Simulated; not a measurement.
# Zn5La, r2SCAN: a self-consistent calculation at fixed positions

Program: an electronic-structure code (development build), plane waves with its own PAW datasets. The cell is strained, with displaced atoms. It was generated, and needn't be a real material.

## Input

Lengths are in Å, energies in eV and positions fractional. Keys for the starting density, mixing and convergence are left out.

```yaml
crystal:
  lattice:
    - [2.752557, 4.764854, 0.083984]
    - [-2.784235, 4.783144, 0.102019]
    - [-0.014042, 0.083615, 4.38433]
  atoms:
    - { symbol: Zn, position: [0.349598, 0.336618, 0.040393] }
    - { symbol: Zn, position: [0.664441, 0.678598, 0.004697] }
    - { symbol: La, position: [0.998674, 0.010466, 0.995782] }
    - { symbol: Zn, position: [0.516482, 0.49907, 0.531949] }
    - { symbol: Zn, position: [0.492508, 0.009979, 0.486035] }
    - { symbol: Zn, position: [0.973607, 0.515661, 0.460192] }
kpoints:
  mp_grid: { grid: [4, 4, 4], shift: [0.0, 0.0, 0.0] }
magnetization:
  spin_polarized: false
scf:
  occupations: { method: fermi_dirac }
  lower_state_search: "off"
hamiltonian:
  pseudopotentials: { kind: paw }
  xc: r2scan
basis:
  ecutwfc: 500
```

## Result

- Free energy: -22894.6949 eV per cell, -3815.7825 eV per atom (its zero depends on the PAW datasets)
- Energy extrapolated to zero smearing: -22894.6567 eV per cell
- Valence electrons: 71
- k-points at the start of the run: 36
- Spin: not polarised

Electrons near each atom are the smooth valence density's integral over a sphere (radii in Å: Zn 1.40, La 1.40). The spheres may overlap, only waves up to 11 Å⁻¹ are summed, and the values aren't ionic charges.

| Atom | Electrons |
|---|---|
| Zn 1 | 11.34 |
| Zn 2 | 11.35 |
| La 3 | 8.17 |
| Zn 4 | 11.30 |
| Zn 5 | 11.29 |
| Zn 6 | 11.32 |

Long-wave Fourier components of the smooth valence density, as its integral over the cell times exp(-iG·r), in electrons:

| h k l | d, Å | Re | Im |
|---|---|---|---|
| 0 1 0 | 4.802 | -13.0 | 0.30 |
| 1 0 0 | 4.776 | -14.6 | 2.84 |
| 1 1 0 | 4.771 | -12.9 | -1.04 |
| 0 0 1 | 4.382 | -3.36 | -4.00 |
| 1 1 1 | 3.291 | 6.92 | 7.44 |
| 0 1 1 | 3.278 | 3.15 | 1.13 |
| 1 0 1 | 3.251 | 2.45 | -2.79 |
| 1 0 -1 | 3.207 | 5.19 | 0.40 |
| 0 1 -1 | 3.198 | 5.91 | -0.88 |
| 1 1 -1 | 3.167 | 2.90 | -4.23 |
| 1 -1 0 | 2.768 | 11.6 | -3.58 |
| 1 2 0 | 2.766 | 11.2 | -1.54 |
| 2 1 0 | 2.750 | 11.5 | -2.34 |
| 0 2 0 | 2.401 | 16.3 | -1.83 |

This state isn't known to be the ground state.
